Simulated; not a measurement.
# Ru2Hf4, PBE0: a self-consistent calculation at fixed positions

Program: an electronic-structure code (development build), plane waves with its own PAW datasets. The cell is a known structure type with other elements put in, then strained and with its atoms displaced. It was generated, and needn't be a real material.

## Input

Lengths are in Å, energies in eV and positions fractional. Keys for the starting density, mixing and convergence are left out.

```yaml
crystal:
  lattice:
    - [-3.241016, 3.228559, 2.653724]
    - [3.224802, -3.246964, 2.656396]
    - [3.245195, 3.251143, -2.67617]
  atoms:
    - { symbol: Ru, position: [0.250212, 0.245771, 0.957151] }
    - { symbol: Ru, position: [0.762544, 0.745422, 0.9977] }
    - { symbol: Hf, position: [0.656822, 0.179274, 0.83796] }
    - { symbol: Hf, position: [0.20919, 0.399441, 0.530877] }
    - { symbol: Hf, position: [0.335955, 0.917546, 0.210549] }
    - { symbol: Hf, position: [0.852432, 0.633021, 0.489194] }
kpoints:
  mp_grid: { grid: [3, 3, 2], shift: [0, 0, 0] }
magnetization:
  spin_polarized: false
scf:
  occupations: { method: fermi_dirac, width: 0.0632 }
hamiltonian:
  pseudopotentials: { kind: paw }
  xc: pbe0
basis:
  ecutwfc: 420
```

## Result

The hybrid ran on the mesh above. Its free energy and density were then corrected to a 5×5×4 mesh, by adding the change that a PBE run showed between the two meshes.

- Free energy: -74637.4325 eV per cell, -12439.5721 eV per atom (its zero depends on the PAW datasets)
- Valence electrons: 136
- k-points at the start of the run: 10
- Spin: not polarised

Electrons near each atom are the smooth valence density's integral over a sphere (radii in Å: Ru 1.40, Hf 1.40). The spheres may overlap, only waves up to 11 Å⁻¹ are summed, and the values aren't ionic charges.

| Atom | Electrons |
|---|---|
| Ru 1 | 15.61 |
| Ru 2 | 15.64 |
| Hf 3 | 24.16 |
| Hf 4 | 24.14 |
| Hf 5 | 24.16 |
| Hf 6 | 24.12 |

Long-wave Fourier components of the smooth valence density, as its integral over the cell times exp(-iG·r), in electrons:

| h k l | d, Å | Re | Im |
|---|---|---|---|
| 0 0 1 | 4.581 | -0.77 | 3.75 |
| 1 -1 0 | 4.575 | -2.43 | -16.5 |
| 0 1 -1 | 4.121 | 6.98 | 1.88 |
| 1 0 -1 | 4.117 | -1.41 | 7.44 |
| 1 0 0 | 4.093 | -3.41 | -3.95 |
| 0 1 0 | 4.092 | -3.71 | -5.31 |
| 1 -1 1 | 3.240 | -13.9 | 0.23 |
| 1 -1 -1 | 3.235 | 7.85 | -7.82 |
| 1 1 -1 | 2.655 | 44.2 | -8.50 |
| 0 1 -2 | 2.554 | -51.5 | 0.65 |
| 1 0 -2 | 2.551 | 45.3 | 9.46 |
| 1 -2 1 | 2.546 | 31.6 | 1.70 |
| 2 -1 -1 | 2.543 | -48.6 | -3.92 |
| 2 -1 0 | 2.538 | 40.8 | -4.70 |

This state isn't known to be the ground state.
